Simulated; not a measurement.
# O2Pa2Br6, r2SCAN: a self-consistent calculation at fixed positions

Program: an electronic-structure code (development build), plane waves with its own PAW datasets. The cell is strained, with displaced atoms. It was generated, and needn't be a real material.

## Input

Lengths are in Å, energies in eV and positions fractional. Keys for the starting density, mixing and convergence are left out.

```yaml
crystal:
  lattice:
    - [-0.074614, 3.830448, -0.002026]
    - [8.365321, -2.078205, -0.243024]
    - [3.937529, -0.067754, -9.041504]
  atoms:
    - { symbol: O, position: [0.729381, 0.46937, 0.577286] }
    - { symbol: O, position: [0.263079, 0.541856, 0.428352] }
    - { symbol: Pa, position: [0.20913, 0.369021, 0.706214] }
    - { symbol: Pa, position: [0.794671, 0.598586, 0.31743] }
    - { symbol: Br, position: [0.340873, 0.653256, 0.764201] }
    - { symbol: Br, position: [0.66806, 0.346523, 0.237682] }
    - { symbol: Br, position: [0.641107, 0.24104, 0.926833] }
    - { symbol: Br, position: [0.355076, 0.758029, 0.062188] }
    - { symbol: Br, position: [0.039603, 0.09188, 0.650678] }
    - { symbol: Br, position: [0.98622, 0.929938, 0.335013] }
kpoints:
  mp_grid: { grid: [5, 3, 2], shift: [0.5, 0.5, 0.0] }
magnetization:
  spin_polarized: false
scf:
  occupations: { method: fermi_dirac }
  lower_state_search: "off"
hamiltonian:
  pseudopotentials: { kind: paw }
  xc: r2scan
basis:
  ecutwfc: 500
```

## Result

- Free energy: -45225.8968 eV per cell, -4522.5897 eV per atom (its zero depends on the PAW datasets)
- Energy extrapolated to zero smearing: -45225.8962 eV per cell
- Valence electrons: 80
- k-points at the start of the run: 16
- Spin: not polarised

Electrons near each atom are the smooth valence density's integral over a sphere (radii in Å: O 0.95, Pa 1.40, Br 1.40). The spheres may overlap, only waves up to 11 Å⁻¹ are summed, and the values aren't ionic charges.

| Atom | Electrons |
|---|---|
| O 1 | 5.77 |
| O 2 | 5.80 |
| Pa 3 | 9.76 |
| Pa 4 | 9.76 |
| Br 5 | 6.11 |
| Br 6 | 6.19 |
| Br 7 | 6.20 |
| Br 8 | 6.10 |
| Br 9 | 6.15 |
| Br 10 | 6.06 |

Long-wave Fourier components of the smooth valence density, as its integral over the cell times exp(-iG·r), in electrons:

| h k l | d, Å | Re | Im |
|---|---|---|---|
| 0 0 1 | 8.922 | -12.5 | 0.77 |
| 0 1 1 | 7.557 | 23.9 | 0.15 |
| 0 1 0 | 7.534 | -22.7 | -1.80 |
| 0 1 2 | 4.849 | -1.64 | 0.94 |
| 0 1 -1 | 4.831 | -2.40 | 0.15 |
| 0 0 2 | 4.461 | -12.3 | 1.70 |
| 0 2 1 | 4.163 | -19.8 | -1.69 |
| 0 2 2 | 3.779 | 7.13 | -0.50 |
| 0 2 0 | 3.767 | 4.24 | -0.85 |
| 1 -1 0 | 3.743 | 2.11 | -0.76 |
| 1 0 0 | 3.679 | 1.06 | -0.67 |
| 1 -1 -1 | 3.586 | 2.48 | -0.47 |
| 1 0 1 | 3.536 | 2.64 | -1.29 |
| 1 -1 1 | 3.331 | -20.6 | 2.21 |

This state isn't known to be the ground state.
